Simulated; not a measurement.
# Ca4As4Ag4, PBE: a self-consistent calculation at fixed positions

Program: an electronic-structure code (development build), plane waves with its own PAW datasets. The cell is a known structure type with other elements put in, then strained and with its atoms displaced. It was generated, and needn't be a real material.

## Input

Lengths are in Å, energies in eV and positions fractional. Keys for the starting density, mixing and convergence are left out.

```yaml
crystal:
  lattice:
    - [7.724302, -0.097905, -0.177442]
    - [-0.058301, 4.546321, -0.008666]
    - [-0.193212, -0.015847, 8.104462]
  atoms:
    - { symbol: Ca, position: [0.990333, 0.235712, 0.68383] }
    - { symbol: Ca, position: [0.471579, 0.723876, 0.191062] }
    - { symbol: Ca, position: [0.542266, 0.254851, 0.810414] }
    - { symbol: Ca, position: [0.992088, 0.802691, 0.275259] }
    - { symbol: As, position: [0.249468, 0.259279, 0.372123] }
    - { symbol: As, position: [0.234583, 0.758687, 0.895611] }
    - { symbol: As, position: [0.741566, 0.246696, 0.095688] }
    - { symbol: As, position: [0.743222, 0.753623, 0.618202] }
    - { symbol: Ag, position: [0.165357, 0.251181, 0.045373] }
    - { symbol: Ag, position: [0.348767, 0.753557, 0.573409] }
    - { symbol: Ag, position: [0.63802, 0.219539, 0.437251] }
    - { symbol: Ag, position: [0.85719, 0.750429, 0.943931] }
kpoints:
  mp_grid: { grid: [3, 4, 3], shift: [0.0, 0.5, 0.5] }
magnetization:
  spin_polarized: false
scf:
  occupations: { method: fermi_dirac }
  lower_state_search: "off"
hamiltonian:
  pseudopotentials: { kind: paw }
  xc: pbe
basis:
  ecutwfc: 420
```

## Result

- Free energy: -57062.4592 eV per cell, -4755.2049 eV per atom (its zero depends on the PAW datasets)
- Energy extrapolated to zero smearing: -57062.4568 eV per cell
- Valence electrons: 176
- k-points at the start of the run: 18
- Spin: not polarised

Electrons near each atom are the smooth valence density's integral over a sphere (radii in Å: Ca 1.40, As 1.40, Ag 1.40). The spheres may overlap, only waves up to 11 Å⁻¹ are summed, and the values aren't ionic charges.

| Atom | Electrons |
|---|---|
| Ca 1 | 8.39 |
| Ca 2 | 8.41 |
| Ca 3 | 8.45 |
| Ca 4 | 8.41 |
| As 5 | 14.01 |
| As 6 | 14.04 |
| As 7 | 14.05 |
| As 8 | 14.03 |
| Ag 9 | 18.10 |
| Ag 10 | 17.96 |
| Ag 11 | 17.99 |
| Ag 12 | 18.07 |

Long-wave Fourier components of the smooth valence density, as the integral over the cell of the density times exp(-iG·r), in electrons:

| h k l | d, Å | Re | Im |
|---|---|---|---|
| 0 0 1 | 8.098 | 5.58 | 1.54 |
| 1 0 0 | 7.716 | -1.26 | -0.58 |
| 1 0 -1 | 5.722 | 31.2 | -2.61 |
| 1 0 1 | 5.460 | 23.1 | 0.17 |
| 0 1 0 | 4.545 | 5.42 | -0.22 |
| 0 0 2 | 4.049 | 30.4 | -2.17 |
| 0 1 -1 | 3.972 | 23.8 | 1.29 |
| 1 -1 0 | 3.961 | 0.25 | -0.53 |
| 0 1 1 | 3.955 | -29.8 | -0.20 |
| 1 1 0 | 3.873 | 3.92 | 6.19 |
| 2 0 0 | 3.858 | -38.4 | -3.22 |
| 1 0 -2 | 3.656 | -11.5 | -0.88 |
| 1 -1 -1 | 3.586 | 9.02 | -1.88 |
| 2 0 -1 | 3.548 | 8.63 | 0.37 |

This state isn't known to be the ground state.
